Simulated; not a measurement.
# F3KMo, r2SCAN: a self-consistent calculation at fixed positions

Program: an electronic-structure code (development build), plane waves with its own PAW datasets. The cell is a known structure type with other elements put in, then strained and with its atoms displaced. It was generated, and needn't be a real material.

## Input

Lengths are in Å, energies in eV and positions fractional. Keys for the starting density, mixing and convergence are left out.

```yaml
crystal:
  lattice:
    - [4.210449, -0.065488, 0.105095]
    - [-0.065488, 4.108062, -0.012354]
    - [0.105095, -0.012354, 3.972407]
  atoms:
    - { symbol: F, position: [0.490188, 0.981728, 0.040404] }
    - { symbol: F, position: [0.059418, 0.491765, 0.037833] }
    - { symbol: F, position: [0.01518, 0.968931, 0.481012] }
    - { symbol: K, position: [0.52939, 0.50028, 0.44081] }
    - { symbol: Mo, position: [0.002563, 0.973969, 0.961034] }
kpoints:
  mp_grid: { grid: [4, 5, 5], shift: [0.5, 0.5, 0.5] }
magnetization:
  spin_polarized: false
scf:
  occupations: { method: fermi_dirac, width: 0.0957 }
  lower_state_search: "off"
hamiltonian:
  pseudopotentials: { kind: paw }
  xc: r2scan
basis:
  ecutwfc: 500
```

## Result

- Free energy: -8940.0242 eV per cell, -1788.0048 eV per atom (its zero depends on the PAW datasets)
- Energy extrapolated to zero smearing: -8939.9527 eV per cell
- Valence electrons: 44
- k-points at the start of the run: 50
- Spin: not polarised

Electrons near each atom are the smooth valence density's integral over a sphere (radii in Å: F 0.96, K 1.40, Mo 1.40). The spheres may overlap, only waves up to 11 Å⁻¹ are summed, and the values aren't ionic charges.

| Atom | Electrons |
|---|---|
| F 1 | 6.78 |
| F 2 | 6.80 |
| F 3 | 6.84 |
| K 4 | 7.89 |
| Mo 5 | 13.07 |

Long-wave Fourier components of the smooth valence density, as its integral over the cell times exp(-iG·r), in electrons:

| h k l | d, Å | Re | Im |
|---|---|---|---|
| 1 0 0 | 4.205 | 9.50 | -2.21 |
| 0 1 0 | 4.106 | 9.48 | 3.23 |
| 0 0 1 | 3.969 | 9.55 | -3.63 |
| 1 -1 0 | 2.985 | 7.35 | -1.31 |
| 1 0 1 | 2.963 | 6.10 | 0.49 |
| 1 1 0 | 2.893 | 7.08 | 1.50 |
| 0 1 -1 | 2.861 | 6.45 | -2.38 |
| 0 1 1 | 2.847 | 6.23 | 3.29 |
| 1 0 -1 | 2.815 | 6.09 | -5.62 |
| 1 -1 1 | 2.433 | -10.9 | 4.91 |
| 1 1 1 | 2.374 | -11.6 | 3.42 |
| 1 -1 -1 | 2.341 | -11.4 | 1.37 |
| 1 1 -1 | 2.303 | -10.9 | -0.03 |
| 2 0 0 | 2.102 | 19.1 | -4.41 |

This state isn't known to be the ground state.
